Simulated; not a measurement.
# B4Pd4Ir4, a composed functional: a self-consistent calculation at fixed positions

Program: an electronic-structure code (development build), plane waves with its own PAW datasets. The cell is disordered. It was generated, and needn't be a real material.

## Input

Lengths are in Å, energies in eV and positions fractional. Keys for the starting density, mixing and convergence are left out.

```yaml
crystal:
  lattice:
    - [5.274158, 0.335719, -0.462352]
    - [0.17624, 5.154081, -0.204705]
    - [-0.752165, 0.447548, 5.779528]
  atoms:
    - { symbol: B, position: [0.359659, 0.225771, 0.248213] }
    - { symbol: B, position: [0.71864, 0.94593, 0.344559] }
    - { symbol: B, position: [0.40499, 0.929888, 0.436031] }
    - { symbol: B, position: [0.708397, 0.660573, 0.593035] }
    - { symbol: Pd, position: [0.241857, 0.568803, 0.427247] }
    - { symbol: Pd, position: [0.009117, 0.629839, 0.920597] }
    - { symbol: Pd, position: [0.435676, 0.367617, 0.924671] }
    - { symbol: Pd, position: [0.933413, 0.11094, 0.990048] }
    - { symbol: Ir, position: [0.554843, 0.831738, 0.985505] }
    - { symbol: Ir, position: [0.078413, 0.029596, 0.60282] }
    - { symbol: Ir, position: [0.797594, 0.445868, 0.265303] }
    - { symbol: Ir, position: [0.6278, 0.238145, 0.593314] }
kpoints:
  mp_grid: { grid: [4, 4, 3], shift: [0.5, 0.0, 0.5] }
magnetization:
  spin_polarized: false
scf:
  occupations: { method: fermi_dirac, width: 0.0384 }
  lower_state_search: "off"
hamiltonian:
  pseudopotentials: { kind: paw }
  xc:
    exchange: { pbe: { weight: 1.0, kappa: 1.1, mu: 0.2499 } }
    correlation: pbe
basis:
  ecutwfc: 420
```

## Result

- Free energy: -76588.9471 eV per cell, -6382.4123 eV per atom (its zero depends on the PAW datasets)
- Energy extrapolated to zero smearing: -76588.9214 eV per cell
- Valence electrons: 152
- k-points at the start of the run: 24
- Spin: not polarised

Electrons near each atom are the smooth valence density's integral over a sphere (radii in Å: B 1.15, Pd 1.40, Ir 1.40). The spheres may overlap, only waves up to 11 Å⁻¹ are summed, and the values aren't ionic charges.

| Atom | Electrons |
|---|---|
| B 1 | 2.88 |
| B 2 | 2.93 |
| B 3 | 3.15 |
| B 4 | 2.67 |
| Pd 5 | 17.59 |
| Pd 6 | 17.49 |
| Pd 7 | 17.73 |
| Pd 8 | 17.57 |
| Ir 9 | 15.97 |
| Ir 10 | 16.03 |
| Ir 11 | 16.18 |
| Ir 12 | 16.52 |

Long-wave Fourier components of the smooth valence density, as its integral over the cell times exp(-iG·r), in electrons:

| h k l | d, Å | Re | Im |
|---|---|---|---|
| 0 0 1 | 5.707 | 13.4 | 8.41 |
| 1 0 0 | 5.156 | 5.32 | 6.88 |
| 0 1 0 | 5.127 | -11.2 | -11.1 |
| 1 0 -1 | 4.312 | -3.90 | 11.3 |
| 0 1 1 | 3.924 | 4.42 | 20.6 |
| 1 1 0 | 3.854 | 18.1 | 13.3 |
| 0 1 -1 | 3.713 | -3.79 | -7.76 |
| 1 0 1 | 3.474 | 5.92 | 10.9 |
| 1 -1 0 | 3.451 | -3.21 | -0.13 |
| 1 1 -1 | 3.385 | -1.45 | -7.26 |
| 1 -1 -1 | 3.221 | 3.31 | -3.00 |
| 1 1 1 | 3.032 | -25.9 | 4.99 |
| 0 0 2 | 2.854 | 36.5 | 15.3 |
| 1 0 -2 | 2.759 | -13.2 | -7.91 |

This state isn't known to be the ground state.
